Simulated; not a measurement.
# O6Pb2TeMg, PBEsol: a self-consistent calculation at fixed positions

Program: an electronic-structure code (development build), plane waves with its own PAW datasets. The cell is disordered. It was generated, and needn't be a real material.

## Input

Lengths are in Å, energies in eV and positions fractional. Keys for the starting density, mixing and convergence are left out.

```yaml
crystal:
  lattice:
    - [4.593434, 0.825077, 0.278636]
    - [-0.463292, 5.080379, -0.088497]
    - [0.649834, 0.20394, 5.45161]
  atoms:
    - { symbol: O, position: [0.015069, 0.316268, 0.316047] }
    - { symbol: O, position: [0.17914, 0.988466, 0.712228] }
    - { symbol: O, position: [0.307308, 0.849, 0.987709] }
    - { symbol: O, position: [0.162796, 0.63194, 0.235302] }
    - { symbol: O, position: [0.28912, 0.971904, 0.312929] }
    - { symbol: O, position: [0.561898, 0.79804, 0.497829] }
    - { symbol: Pb, position: [0.455792, 0.359454, 0.462563] }
    - { symbol: Pb, position: [0.898124, 0.553552, 0.799086] }
    - { symbol: Te, position: [0.383102, 0.290257, 0.970306] }
    - { symbol: Mg, position: [0.820337, 0.976977, 0.143814] }
kpoints:
  mp_grid: { grid: [4, 4, 4], shift: [0.0, 0.0, 0.0] }
magnetization:
  spin_polarized: false
scf:
  occupations: { method: fermi_dirac, width: 0.0231 }
  lower_state_search: "off"
hamiltonian:
  pseudopotentials: { kind: paw }
  xc: pbesol
basis:
  ecutwfc: 420
```

## Result

- Free energy: -35668.6646 eV per cell, -3566.8665 eV per atom (its zero depends on the PAW datasets)
- Energy extrapolated to zero smearing: -35668.6590 eV per cell
- Valence electrons: 90
- k-points at the start of the run: 36
- Spin: not polarised

Electrons near each atom are the smooth valence density's integral over a sphere (radii in Å: O 0.95, Pb 1.40, Te 1.40, Mg 1.40). The spheres may overlap, only waves up to 11 Å⁻¹ are summed, and the values aren't ionic charges.

| Atom | Electrons |
|---|---|
| O 1 | 5.52 |
| O 2 | 5.39 |
| O 3 | 5.46 |
| O 4 | 5.47 |
| O 5 | 5.41 |
| O 6 | 5.43 |
| Pb 7 | 12.21 |
| Pb 8 | 12.03 |
| Te 9 | 14.27 |
| Mg 10 | 9.01 |

Long-wave Fourier components of the smooth valence density, as its integral over the cell times exp(-iG·r), in electrons:

| h k l | d, Å | Re | Im |
|---|---|---|---|
| 0 0 1 | 5.402 | 5.50 | -6.05 |
| 0 1 0 | 5.083 | -2.32 | -6.10 |
| 1 0 0 | 4.580 | -5.02 | -15.0 |
| 1 0 1 | 3.857 | 2.75 | -1.72 |
| 0 1 -1 | 3.715 | 5.74 | 6.44 |
| 0 1 1 | 3.690 | 1.82 | -8.70 |
| 1 1 0 | 3.557 | -6.90 | 5.85 |
| 1 -1 0 | 3.267 | 4.46 | -10.4 |
| 1 0 -1 | 3.217 | 7.62 | -2.79 |
| 1 1 1 | 3.177 | 5.87 | 2.63 |
| 1 -1 1 | 2.978 | 14.0 | -2.36 |
| 1 1 -1 | 2.800 | -9.67 | 14.9 |
| 0 0 2 | 2.701 | 1.72 | 7.47 |
| 1 -1 -1 | 2.643 | -15.0 | -4.68 |

This state isn't known to be the ground state.
